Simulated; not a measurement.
# F8Na2Au2, a composed functional: a self-consistent calculation at fixed positions

Program: an electronic-structure code (development build), plane waves with its own PAW datasets. The cell matches entry 1510141 of the Crystallography Open Database, at 0.993 times its volume per atom.

## Input

Lengths are in Å, energies in eV and positions fractional. Keys for the starting density, mixing and convergence are left out.

```yaml
crystal:
  lattice:
    - [0.0, 5.62686, 0.0]
    - [5.62686, 0.0, 0.0]
    - [2.81343, 2.81343, -5.232781]
  atoms:
    - { symbol: F, position: [0.812, 0.312, 0.73] }
    - { symbol: F, position: [0.312, 0.458, 0.73] }
    - { symbol: F, position: [0.458, 0.958, 0.73] }
    - { symbol: F, position: [0.958, 0.812, 0.73] }
    - { symbol: F, position: [0.688, 0.542, 0.27] }
    - { symbol: F, position: [0.188, 0.688, 0.27] }
    - { symbol: F, position: [0.042, 0.188, 0.27] }
    - { symbol: F, position: [0.542, 0.042, 0.27] }
    - { symbol: Na, position: [0.25, 0.25, 0.5] }
    - { symbol: Na, position: [0.75, 0.75, 0.5] }
    - { symbol: Au, position: [0.5, 0.0, 0.0] }
    - { symbol: Au, position: [0.0, 0.5, 0.0] }
kpoints:
  mp_grid: { grid: [4, 4, 4], shift: [0.0, 0.0, 0.0] }
magnetization:
  spin_polarized: false
scf:
  occupations: { method: fermi_dirac, width: 0.0147 }
  lower_state_search: "off"
hamiltonian:
  pseudopotentials: { kind: paw }
  xc: { exchange: r2scan, correlation: pbe }
basis:
  ecutwfc: 500
```

## Result

- Free energy: -35778.3640 eV per cell, -2981.5303 eV per atom (its zero depends on the PAW datasets)
- Energy extrapolated to zero smearing: -35778.3640 eV per cell
- Valence electrons: 112
- k-points at the start of the run: 13
- Spin: not polarised

Electrons near each atom are the smooth valence density's integral over a sphere (radii in Å: F 0.96, Na 1.40, Au 1.40). The spheres may overlap, only waves up to 11 Å⁻¹ are summed, and the values aren't ionic charges.

| Atom | Electrons |
|---|---|
| F 1 | 6.71 |
| F 2 | 6.71 |
| F 3 | 6.71 |
| F 4 | 6.71 |
| F 5 | 6.71 |
| F 6 | 6.71 |
| F 7 | 6.71 |
| F 8 | 6.71 |
| Na 9 | 8.31 |
| Na 10 | 8.31 |
| Au 11 | 17.90 |
| Au 12 | 17.90 |

Long-wave Fourier components of the smooth valence density, as the integral over the cell of the density times exp(-iG·r), in electrons:

| h k l | d, Å | Re | Im |
|---|---|---|---|
| 0 0 1 | 5.233 | 9.08 | 0.00 |
| 1 1 1 | 3.979 | -22.8 | 0.00 |
| 1 -1 0 | 3.979 | -22.8 | 0.00 |
| 1 1 0 | 3.167 | -36.6 | 0.00 |
| 1 1 2 | 3.167 | -36.6 | 0.00 |
| 1 -1 1 | 3.167 | -36.6 | 0.00 |
| 1 -1 -1 | 3.167 | -36.6 | 0.00 |
| 0 2 1 | 2.813 | 9.00 | 0.00 |
| 2 0 1 | 2.813 | 9.00 | 0.00 |
| 0 0 2 | 2.616 | -6.05 | 0.00 |
| 0 2 0 | 2.478 | 9.61 | 0.00 |
| 0 2 2 | 2.478 | 9.61 | 0.00 |
| 2 0 0 | 2.478 | 9.61 | 0.00 |
| 2 0 2 | 2.478 | 9.61 | 0.00 |

This state isn't known to be the ground state.
